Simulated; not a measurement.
# F6ZnPd, r2SCAN: a self-consistent calculation at fixed positions

Program: an electronic-structure code (development build), plane waves with its own PAW datasets. The cell is a known structure type with other elements put in, at an estimated volume. It was generated, and needn't be a real material.

## Input

Lengths are in Å, energies in eV and positions fractional. Keys for the starting density, mixing and convergence are left out.

```yaml
crystal:
  lattice:
    - [2.494063, 4.319838, 0.0]
    - [-2.494063, 4.319838, 0.0]
    - [0.0, -2.879892, 4.500663]
  atoms:
    - { symbol: F, position: [0.244, 0.624, 0.775] }
    - { symbol: F, position: [0.907, 0.244, 0.775] }
    - { symbol: F, position: [0.624, 0.907, 0.775] }
    - { symbol: F, position: [0.756, 0.376, 0.225] }
    - { symbol: F, position: [0.093, 0.756, 0.225] }
    - { symbol: F, position: [0.376, 0.093, 0.225] }
    - { symbol: Zn, position: [0.5, 0.5, 0.5] }
    - { symbol: Pd, position: [0.0, 0.0, 0.0] }
kpoints:
  mp_grid: { grid: [5, 5, 4], shift: [0.5, 0.5, 0.0] }
magnetization:
  spin_polarized: false
scf:
  occupations: { method: fermi_dirac }
  lower_state_search: "off"
hamiltonian:
  pseudopotentials: { kind: paw }
  xc: r2scan
basis:
  ecutwfc: 500
```

## Result

- Free energy: -15167.2825 eV per cell, -1895.9103 eV per atom (its zero depends on the PAW datasets)
- Energy extrapolated to zero smearing: -15167.2825 eV per cell
- Valence electrons: 72
- k-points at the start of the run: 51
- Spin: not polarised

Electrons near each atom are the smooth valence density's integral over a sphere (radii in Å: F 0.96, Zn 1.40, Pd 1.40). The spheres may overlap, only waves up to 11 Å⁻¹ are summed, and the values aren't ionic charges.

| Atom | Electrons |
|---|---|
| F 1 | 6.77 |
| F 2 | 6.77 |
| F 3 | 6.77 |
| F 4 | 6.77 |
| F 5 | 6.77 |
| F 6 | 6.77 |
| Zn 7 | 11.24 |
| Pd 8 | 18.77 |

Long-wave Fourier components of the smooth valence density, as its integral over the cell times exp(-iG·r), in electrons:

| h k l | d, Å | Re | Im |
|---|---|---|---|
| 0 0 1 | 4.501 | 10.3 | 0.00 |
| 0 1 0 | 4.114 | 6.11 | 0.00 |
| 1 0 0 | 4.114 | 6.11 | 0.00 |
| 1 1 -1 | 4.114 | 6.11 | 0.00 |
| 0 1 -1 | 3.639 | 25.0 | 0.00 |
| 1 0 -1 | 3.639 | 25.0 | 0.00 |
| 1 1 0 | 3.639 | 25.0 | 0.00 |
| 0 1 1 | 2.660 | 15.7 | 0.00 |
| 1 0 1 | 2.660 | 15.7 | 0.00 |
| 1 1 -2 | 2.660 | 15.7 | 0.00 |
| 1 2 -1 | 2.494 | 3.10 | 0.00 |
| 1 -1 0 | 2.494 | 3.10 | 0.00 |
| 2 1 -1 | 2.494 | 3.10 | 0.00 |
| 0 1 -2 | 2.290 | 0.89 | 0.00 |

This state isn't known to be the ground state.
